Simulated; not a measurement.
# AuCu3, a composed functional: a self-consistent calculation at fixed positions

Program: an electronic-structure code (development build), plane waves with its own PAW datasets. The cell matches entry 5910053 of the Crystallography Open Database, at 1.039 times its volume per atom.

## Input

Lengths are in Å, energies in eV and positions fractional. Keys for the starting density, mixing and convergence are left out.

```yaml
crystal:
  lattice:
    - [3.79559154, 0.0, 0.0]
    - [0.0, 3.79559154, 0.0]
    - [0.0, 0.0, 3.79559154]
  atoms:
    - { symbol: Au, position: [0.0, 0.0, 0.0] }
    - { symbol: Cu, position: [0.0, 0.5, 0.5], spin: 1.0 }
    - { symbol: Cu, position: [0.5, 0.0, 0.5], spin: 1.0 }
    - { symbol: Cu, position: [0.5, 0.5, 0.0], spin: 1.0 }
kpoints:
  mp_grid: { grid: [3, 3, 3], shift: [0, 0, 0] }
magnetization:
  spin_polarized: true
scf:
  occupations: { method: fermi_dirac }
  lower_state_search: full
hamiltonian:
  pseudopotentials: { kind: paw }
  xc: { exchange: pbe, correlation: pbe, exx: { coeff: 0.211 } }
basis:
  ecutwfc: 420
```

## Result

The hybrid ran on the mesh above. Its free energy and density were then corrected to a 5×5×5 mesh, by adding the change that a PBE run showed between the two meshes.

- Free energy: -33022.7118 eV per cell, -8255.6780 eV per atom (its zero depends on the PAW datasets)
- Valence electrons: 76
- Spin: collinear
- Total spin moment of the cell: about 0.2 μB

Electrons near each atom are the smooth valence density's integral over a sphere (radii in Å: Au 1.40, Cu 1.40). The spheres may overlap, only waves up to 11 Å⁻¹ are summed, and the values aren't ionic charges. The spin moments are the program's own, from other spheres that don't overlap.

| Atom | Electrons | Spin moment, μB |
|---|---|---|
| Au 1 | 18.13 | 0.07 |
| Cu 2 | 18.72 | 0.04 |
| Cu 3 | 18.72 | 0.04 |
| Cu 4 | 18.72 | 0.04 |

Long-wave Fourier components of the smooth valence density, as its integral over the cell times exp(-iG·r), in electrons:

| h k l | d, Å | Re | Im |
|---|---|---|---|
| 0 0 1 | 3.796 | -2.07 | 0.00 |
| 0 1 0 | 3.796 | -2.07 | 0.00 |
| 1 0 0 | 3.796 | -2.07 | 0.00 |
| 0 1 1 | 2.684 | -3.35 | 0.00 |
| 0 1 -1 | 2.684 | -3.35 | 0.00 |
| 1 0 1 | 2.684 | -3.35 | 0.00 |
| 1 0 -1 | 2.684 | -3.35 | 0.00 |
| 1 1 0 | 2.684 | -3.35 | 0.00 |
| 1 -1 0 | 2.684 | -3.35 | 0.00 |
| 1 1 1 | 2.191 | 44.8 | 0.00 |
| 1 1 -1 | 2.191 | 44.8 | 0.00 |
| 1 -1 1 | 2.191 | 44.8 | 0.00 |
| 1 -1 -1 | 2.191 | 44.8 | 0.00 |
| 0 0 2 | 1.898 | 39.3 | 0.00 |

This state isn't known to be the ground state.
